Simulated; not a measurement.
# SiMn, r2SCAN: a self-consistent calculation at fixed positions

Program: an electronic-structure code (development build), plane waves with its own PAW datasets. The cell is a known structure type with other elements put in, at an estimated volume. It was generated, and needn't be a real material.

## Input

Lengths are in Å, energies in eV and positions fractional. Keys for the starting density, mixing and convergence are left out.

```yaml
crystal:
  lattice:
    - [2.888752, 0.0, 0.0]
    - [0.0, 2.888752, 0.0]
    - [0.0, 0.0, 2.888752]
  atoms:
    - { symbol: Si, position: [0.5, 0.5, 0.5] }
    - { symbol: Mn, position: [0.0, 0.0, 0.0] }
kpoints:
  mp_grid: { grid: [6, 6, 6], shift: [0.0, 0.0, 0.0] }
magnetization:
  spin_polarized: false
scf:
  occupations: { method: gaussian, width: 0.0456 }
  lower_state_search: "off"
hamiltonian:
  pseudopotentials: { kind: paw }
  xc: r2scan
basis:
  ecutwfc: 500
```

## Result

- Free energy: -4543.0213 eV per cell, -2271.5107 eV per atom (its zero depends on the PAW datasets)
- Energy extrapolated to zero smearing: -4543.0202 eV per cell
- Valence electrons: 19
- k-points at the start of the run: 20
- Spin: not polarised

Electrons near each atom are the smooth valence density's integral over a sphere (radii in Å: Si 1.40, Mn 1.40). The spheres may overlap, only waves up to 11 Å⁻¹ are summed, and the values aren't ionic charges.

| Atom | Electrons |
|---|---|
| Si 1 | 3.69 |
| Mn 2 | 15.02 |

Long-wave Fourier components of the smooth valence density, as its integral over the cell times exp(-iG·r), in electrons:

| h k l | d, Å | Re | Im |
|---|---|---|---|
| 0 0 1 | 2.889 | 9.30 | 0.00 |
| 0 1 0 | 2.889 | 9.30 | 0.00 |
| 1 0 0 | 2.889 | 9.30 | 0.00 |
| 0 1 1 | 2.043 | 7.62 | 0.00 |
| 0 1 -1 | 2.043 | 7.62 | 0.00 |
| 1 0 1 | 2.043 | 7.62 | 0.00 |
| 1 0 -1 | 2.043 | 7.62 | 0.00 |
| 1 1 0 | 2.043 | 7.62 | 0.00 |
| 1 -1 0 | 2.043 | 7.62 | 0.00 |
| 1 1 1 | 1.668 | 6.22 | 0.00 |
| 1 1 -1 | 1.668 | 6.22 | 0.00 |
| 1 -1 1 | 1.668 | 6.22 | 0.00 |
| 1 -1 -1 | 1.668 | 6.22 | 0.00 |
| 0 0 2 | 1.444 | 4.69 | 0.00 |

This state isn't known to be the ground state.
